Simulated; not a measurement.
# Dy6C3B2Br3, r2SCAN: a self-consistent calculation at fixed positions

Program: an electronic-structure code (development build), plane waves with its own PAW datasets. The cell is a known structure type with other elements put in, at an estimated volume. It was generated, and needn't be a real material.

## Input

Lengths are in Å, energies in eV and positions fractional. Keys for the starting density, mixing and convergence are left out.

```yaml
crystal:
  lattice:
    - [8.357233, 0.0, 0.0]
    - [0.0, 3.720047, 0.0]
    - [-3.804542, 0.0, 9.171388]
  atoms:
    - { symbol: Dy, position: [0.37219, 0.5, 0.22227] }
    - { symbol: Dy, position: [0.62781, 0.5, 0.77773] }
    - { symbol: Dy, position: [0.28665, 0.0, 0.48357] }
    - { symbol: Dy, position: [0.71335, 0.0, 0.51643] }
    - { symbol: C, position: [0.5, 0.5, 0.5] }
    - { symbol: B, position: [0.0928, 0.0, 0.065] }
    - { symbol: B, position: [0.9072, 0.0, 0.935] }
    - { symbol: Br, position: [0.65045, 0.0, 0.18683] }
    - { symbol: Br, position: [0.34955, 0.0, 0.81317] }
    - { symbol: Br, position: [0.0, 0.5, 0.5] }
    - { symbol: Dy, position: [0.94329, 0.5, 0.16333] }
    - { symbol: Dy, position: [0.05671, 0.5, 0.83667] }
    - { symbol: C, position: [0.1673, 0.0, 0.2264] }
    - { symbol: C, position: [0.8327, 0.0, 0.7736] }
kpoints:
  mp_grid: { grid: [3, 5, 2], shift: [0.5, 0.5, 0.5] }
magnetization:
  spin_polarized: false
scf:
  occupations: { method: fermi_dirac }
  lower_state_search: standard
hamiltonian:
  pseudopotentials: { kind: paw }
  xc: r2scan
basis:
  ecutwfc: 500
```

## Result

- Free energy: -73142.1813 eV per cell, -5224.4415 eV per atom (its zero depends on the PAW datasets)
- Energy extrapolated to zero smearing: -73141.2994 eV per cell
- Valence electrons: 159
- k-points at the start of the run: 9
- Spin: not polarised

Electrons near each atom are the smooth valence density's integral over a sphere (radii in Å: Dy 1.40, C 1.06, B 1.15, Br 1.40). The spheres may overlap, only waves up to 11 Å⁻¹ are summed, and the values aren't ionic charges.

| Atom | Electrons |
|---|---|
| Dy 1 | 17.90 |
| Dy 2 | 17.90 |
| Dy 3 | 17.93 |
| Dy 4 | 17.93 |
| C 5 | 3.63 |
| B 6 | 3.50 |
| B 7 | 3.50 |
| Br 8 | 6.18 |
| Br 9 | 6.18 |
| Br 10 | 6.20 |
| Dy 11 | 17.91 |
| Dy 12 | 17.91 |
| C 13 | 4.02 |
| C 14 | 4.02 |

Long-wave Fourier components of the smooth valence density, as its integral over the cell times exp(-iG·r), in electrons:

| h k l | d, Å | Re | Im |
|---|---|---|---|
| 0 0 1 | 9.171 | -10.5 | 0.00 |
| 1 0 0 | 7.719 | 3.95 | 0.00 |
| 1 0 -1 | 7.486 | 38.7 | 0.00 |
| 1 0 1 | 5.032 | 3.59 | 0.00 |
| 1 0 -2 | 4.840 | -6.12 | 0.00 |
| 0 0 2 | 4.586 | -15.4 | 0.00 |
| 2 0 -1 | 4.175 | -2.41 | 0.00 |
| 2 0 0 | 3.860 | -2.06 | 0.00 |
| 2 0 -2 | 3.743 | -36.2 | 0.00 |
| 0 1 0 | 3.720 | -18.1 | 0.00 |
| 0 1 1 | 3.447 | -33.4 | 0.00 |
| 0 1 -1 | 3.447 | -33.4 | 0.00 |
| 1 0 2 | 3.410 | 11.5 | 0.00 |
| 1 1 0 | 3.351 | -12.1 | 0.00 |

This state isn't known to be the ground state.
